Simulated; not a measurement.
# S2ErRb, PBE: a self-consistent calculation at fixed positions

Program: an electronic-structure code (development build), plane waves with its own PAW datasets. The cell is a crystal's, with a point defect. It was generated, and needn't be a real material.

## Input

Lengths are in Å, energies in eV and positions fractional. Keys for the starting density, mixing and convergence are left out.

```yaml
crystal:
  lattice:
    - [1.955555, 3.414298, -0.015716]
    - [-1.97425, 3.425091, -0.015179]
    - [-1.969036, 1.111513, 7.536917]
  atoms:
    - { symbol: S, position: [0.512316, 0.993804, 0.494258] }
    - { symbol: S, position: [0.231703, 0.542423, 0.693543] }
    - { symbol: Er, position: [0.7577, 0.47075, 0.305909] }
    - { symbol: Rb, position: [0.004323, 0.997848, 0.00586] }
kpoints:
  mp_grid: { grid: [5, 6, 3], shift: [0.0, 0.5, 0.0] }
magnetization:
  spin_polarized: false
scf:
  occupations: { method: fermi_dirac }
  lower_state_search: "off"
hamiltonian:
  pseudopotentials: { kind: paw }
  xc: pbe
basis:
  ecutwfc: 420
```

## Result

- Free energy: -17157.1883 eV per cell, -4289.2971 eV per atom (its zero depends on the PAW datasets)
- Energy extrapolated to zero smearing: -17156.8850 eV per cell
- Valence electrons: 43
- k-points at the start of the run: 45
- Spin: not polarised

Electrons near each atom are the smooth valence density's integral over a sphere (radii in Å: S 1.32, Er 1.40, Rb 1.40). The spheres may overlap, only waves up to 11 Å⁻¹ are summed, and the values aren't ionic charges.

| Atom | Electrons |
|---|---|
| S 1 | 5.29 |
| S 2 | 5.10 |
| Er 3 | 20.14 |
| Rb 4 | 7.54 |

Long-wave Fourier components of the smooth valence density, as the integral over the cell of the density times exp(-iG·r), in electrons:

| h k l | d, Å | Re | Im |
|---|---|---|---|
| 0 0 1 | 7.542 | -6.50 | -14.4 |
| 0 0 2 | 3.771 | -6.75 | 8.47 |
| 1 1 0 | 3.386 | 4.15 | -12.2 |
| 0 1 1 | 3.375 | 4.44 | 11.8 |
| 1 0 0 | 3.359 | 2.66 | 12.5 |
| 0 1 0 | 3.273 | -10.4 | -1.96 |
| 1 1 1 | 3.265 | -10.3 | 2.58 |
| 1 0 -1 | 3.260 | -10.0 | -4.30 |
| 1 1 -1 | 2.938 | 21.5 | 5.36 |
| 0 1 2 | 2.918 | 21.1 | -5.94 |
| 1 0 1 | 2.908 | 21.9 | -4.74 |
| 0 1 -1 | 2.732 | 9.68 | -9.76 |
| 1 0 -2 | 2.724 | 11.0 | -8.49 |
| 1 1 2 | 2.716 | 9.88 | 9.22 |

This state isn't known to be the ground state. Spin polarisation was switched off, and a magnetic state may lie much lower.
